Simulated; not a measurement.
# NaBiCs2Cl6Be, a composed functional: a self-consistent calculation at fixed positions

Program: an electronic-structure code (development build), plane waves with its own PAW datasets. The cell is a crystal's, with a point defect. It was generated, and needn't be a real material.

## Input

Lengths are in Å, energies in eV and positions fractional. Keys for the starting density, mixing and convergence are left out.

```yaml
crystal:
  lattice:
    - [-0.099901, 5.475102, 5.543117]
    - [5.29331, -0.030247, 5.473463]
    - [5.346937, 5.459075, -0.083874]
  atoms:
    - { symbol: Na, position: [0.00234, 0.017534, 0.985538] }
    - { symbol: Bi, position: [0.501904, 0.497088, 0.52461] }
    - { symbol: Cs, position: [0.243911, 0.276185, 0.232269] }
    - { symbol: Cs, position: [0.743381, 0.75205, 0.733562] }
    - { symbol: Cl, position: [0.752047, 0.253238, 0.252193] }
    - { symbol: Cl, position: [0.2511, 0.749855, 0.262195] }
    - { symbol: Cl, position: [0.25317, 0.751419, 0.7531] }
    - { symbol: Cl, position: [0.742107, 0.242427, 0.755526] }
    - { symbol: Cl, position: [0.260814, 0.265052, 0.739229] }
    - { symbol: Cl, position: [0.742011, 0.750611, 0.259535] }
    - { symbol: Be, position: [0.304119, 0.711152, 0.025507] }
kpoints:
  mp_grid: { grid: [3, 3, 3], shift: [0.0, 0.0, 0.0] }
magnetization:
  spin_polarized: false
scf:
  occupations: { method: fermi_dirac, width: 0.0754 }
  lower_state_search: "off"
hamiltonian:
  pseudopotentials: { kind: paw }
  xc: { exchange: rpw86, correlation: pbe }
basis:
  ecutwfc: 420
```

## Result

- Free energy: -32104.1641 eV per cell, -2918.5604 eV per atom (its zero depends on the PAW datasets)
- Energy extrapolated to zero smearing: -32104.1056 eV per cell
- Valence electrons: 86
- k-points at the start of the run: 14
- Spin: not polarised

Electrons near each atom are the smooth valence density's integral over a sphere (radii in Å: Na 1.40, Bi 1.40, Cs 1.40, Cl 1.28, Be 1.31). The spheres may overlap, only waves up to 11 Å⁻¹ are summed, and the values aren't ionic charges.

| Atom | Electrons |
|---|---|
| Na 1 | 8.39 |
| Bi 2 | 12.72 |
| Cs 3 | 6.66 |
| Cs 4 | 6.66 |
| Cl 5 | 6.20 |
| Cl 6 | 6.35 |
| Cl 7 | 6.27 |
| Cl 8 | 6.24 |
| Cl 9 | 6.22 |
| Cl 10 | 6.20 |
| Be 11 | 2.35 |

Long-wave Fourier components of the smooth valence density, as its integral over the cell times exp(-iG·r), in electrons:

| h k l | d, Å | Re | Im |
|---|---|---|---|
| 1 0 0 | 6.383 | -6.02 | -1.05 |
| 0 0 1 | 6.357 | -3.71 | 2.40 |
| 0 1 0 | 6.275 | -6.08 | 0.22 |
| 1 1 1 | 6.229 | -3.13 | 1.26 |
| 1 1 0 | 5.548 | 20.3 | 0.39 |
| 1 0 1 | 5.482 | 18.4 | -4.36 |
| 0 1 1 | 5.368 | 18.6 | -1.21 |
| 1 0 -1 | 3.913 | 16.2 | -0.04 |
| 0 1 -1 | 3.905 | 15.8 | -0.91 |
| 2 1 1 | 3.894 | 15.9 | -1.90 |
| 1 -1 0 | 3.852 | 15.8 | 2.47 |
| 1 1 2 | 3.819 | 16.8 | -0.68 |
| 1 2 1 | 3.805 | 16.1 | 0.01 |
| 2 1 0 | 3.359 | -0.97 | -1.59 |

This state isn't known to be the ground state.
